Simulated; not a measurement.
# Ti2O4, r2SCAN: a self-consistent calculation at fixed positions

Program: an electronic-structure code (development build), plane waves with its own PAW datasets. The cell is strained, with displaced atoms. It was generated, and needn't be a real material.

## Input

Lengths are in Å, energies in eV and positions fractional. Keys for the starting density, mixing and convergence are left out.

```yaml
crystal:
  lattice:
    - [-1.93237893, 1.8530818, 4.89206934]
    - [1.84746453, -1.97778433, 4.90788418]
    - [1.93190651, 1.97731191, -4.94163565]
  atoms:
    - { symbol: Ti, position: [0.01418259, 0.98380557, 0.98901594], spin: 1.0 }
    - { symbol: Ti, position: [0.77774337, 0.25015152, 0.51774106], spin: 1.0 }
    - { symbol: O, position: [0.17487792, 0.15799266, 0.98399921] }
    - { symbol: O, position: [0.93718439, 0.43656761, 0.52759426] }
    - { symbol: O, position: [0.57905051, 0.07611058, 0.51539706] }
    - { symbol: O, position: [0.84886268, 0.83178103, 0.02561103] }
kpoints:
  mp_grid: { grid: [5, 5, 7], shift: [0.0, 0.0, 0.0] }
magnetization:
  spin_polarized: true
scf:
  occupations: { method: fermi_dirac, width: 0.0539 }
hamiltonian:
  pseudopotentials: { kind: paw }
  xc: r2scan
basis:
  ecutwfc: 500
```

## Result

- Free energy: -7288.1293 eV per cell, -1214.6882 eV per atom (its zero depends on the PAW datasets)
- Energy extrapolated to zero smearing: -7288.1293 eV per cell
- Valence electrons: 48
- k-points at the start of the run: 88
- Spin: collinear, with every site's spin moment under 0.01 μB

Electrons near each atom are the smooth valence density's integral over a sphere (radii in Å: Ti 1.40, O 0.95). The spheres may overlap, only waves up to 11 Å⁻¹ are summed, and the values aren't ionic charges.

| Atom | Electrons |
|---|---|
| Ti 1 | 12.86 |
| Ti 2 | 12.62 |
| O 3 | 5.92 |
| O 4 | 5.97 |
| O 5 | 5.85 |
| O 6 | 5.90 |

Long-wave Fourier components of the smooth valence density, as its integral over the cell times exp(-iG·r), in electrons:

| h k l | d, Å | Re | Im |
|---|---|---|---|
| 1 1 -1 | 4.898 | 0.36 | 0.43 |
| 0 1 -1 | 3.598 | 10.7 | 13.1 |
| 1 0 -1 | 3.547 | 11.8 | -14.0 |
| 1 0 0 | 3.536 | 14.6 | 11.0 |
| 0 1 0 | 3.505 | 12.9 | -11.1 |
| 1 -1 0 | 2.691 | -0.06 | -0.95 |
| 0 0 1 | 2.689 | 0.04 | 2.07 |
| 1 2 -2 | 2.517 | -2.53 | 1.15 |
| 2 1 -2 | 2.493 | -0.05 | -2.61 |
| 2 1 -1 | 2.454 | -3.22 | 1.63 |
| 1 2 -1 | 2.450 | -1.40 | -1.55 |
| 2 2 -2 | 2.449 | 7.01 | -1.53 |
| 1 1 -2 | 2.388 | 2.34 | -1.34 |
| 0 2 -1 | 2.364 | 2.71 | 0.77 |

This state isn't known to be the ground state.
